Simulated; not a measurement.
# Cd8S7N, r2SCAN: a self-consistent calculation at fixed positions

Program: an electronic-structure code (development build), plane waves with its own PAW datasets. The cell is a crystal's, with a point defect. It was generated, and needn't be a real material.

## Input

Lengths are in Å, energies in eV and positions fractional. Keys for the starting density, mixing and convergence are left out.

```yaml
crystal:
  lattice:
    - [0.0, 5.9044583, 5.9044583]
    - [5.9044583, 0.0, 5.9044583]
    - [5.9044583, 5.9044583, 0.0]
  atoms:
    - { symbol: Cd, position: [0.0, 0.0, 0.0] }
    - { symbol: Cd, position: [0.0, 0.0, 0.5] }
    - { symbol: Cd, position: [0.0, 0.5, 0.0] }
    - { symbol: Cd, position: [0.0, 0.5, 0.5] }
    - { symbol: Cd, position: [0.5, 0.0, 0.0] }
    - { symbol: Cd, position: [0.5, 0.0, 0.5] }
    - { symbol: Cd, position: [0.5, 0.5, 0.0] }
    - { symbol: Cd, position: [0.5, 0.5, 0.5] }
    - { symbol: S, position: [0.125, 0.125, 0.125] }
    - { symbol: S, position: [0.125, 0.125, 0.625] }
    - { symbol: S, position: [0.125, 0.625, 0.125] }
    - { symbol: S, position: [0.125, 0.625, 0.625] }
    - { symbol: S, position: [0.625, 0.125, 0.125] }
    - { symbol: S, position: [0.625, 0.125, 0.625] }
    - { symbol: S, position: [0.625, 0.625, 0.125] }
    - { symbol: "N", position: [0.625, 0.625, 0.625], spin: 1.0 }
kpoints:
  mp_grid: { grid: [3, 3, 3], shift: [0.0, 0.0, 0.0] }
magnetization:
  spin_polarized: true
scf:
  occupations: { method: gaussian, width: 0.0314 }
hamiltonian:
  pseudopotentials: { kind: paw }
  xc: r2scan
basis:
  ecutwfc: 500
```

## Result

- Free energy: -72878.6366 eV per cell, -4554.9148 eV per atom (its zero depends on the PAW datasets)
- Energy extrapolated to zero smearing: -72878.6360 eV per cell
- Valence electrons: 207
- k-points at the start of the run: 14 (the crystal's symmetry wasn't imposed)
- Spin: collinear

Electrons near each atom are the smooth valence density's integral over a sphere (radii in Å: Cd 1.40, S 1.32, N 1.02). The spheres may overlap, only waves up to 11 Å⁻¹ are summed, and the values aren't ionic charges. The spin moments are the program's own, from other spheres that don't overlap.

| Atom | Electrons | Spin moment, μB |
|---|---|---|
| Cd 1 | 18.71 | 0.00 |
| Cd 2 | 18.71 | 0.00 |
| Cd 3 | 18.71 | 0.00 |
| Cd 4 | 18.64 | 0.00 |
| Cd 5 | 18.71 | 0.00 |
| Cd 6 | 18.64 | 0.00 |
| Cd 7 | 18.64 | 0.00 |
| Cd 8 | 18.64 | 0.00 |
| S 9 | 5.37 | 0.00 |
| S 10 | 5.36 | 0.02 |
| S 11 | 5.36 | 0.02 |
| S 12 | 5.36 | 0.00 |
| S 13 | 5.36 | 0.00 |
| S 14 | 5.36 | 0.02 |
| S 15 | 5.36 | 0.02 |
| N 16 | 4.39 | 0.81 |

Long-wave Fourier components of the smooth valence density, as its integral over the cell times exp(-iG·r), in electrons:

| h k l | d, Å | Re | Im |
|---|---|---|---|
| 0 0 1 | 6.818 | 0.31 | -0.30 |
| 0 1 0 | 6.818 | 0.31 | -0.30 |
| 1 0 0 | 6.818 | 0.31 | -0.30 |
| 1 1 1 | 6.818 | -0.31 | -0.30 |
| 0 1 1 | 5.904 | 0.00 | 0.18 |
| 1 0 1 | 5.904 | 0.00 | 0.32 |
| 1 1 0 | 5.904 | 0.00 | 0.32 |
| 0 1 -1 | 4.175 | 0.14 | 0.00 |
| 1 0 -1 | 4.175 | 0.23 | 0.00 |
| 1 1 2 | 4.175 | -0.23 | 0.00 |
| 1 2 1 | 4.175 | -0.23 | 0.00 |
| 1 -1 0 | 4.175 | 0.23 | 0.00 |
| 2 1 1 | 4.175 | -0.14 | 0.00 |
| 0 1 2 | 3.561 | 0.42 | 0.40 |

This state isn't known to be the ground state.
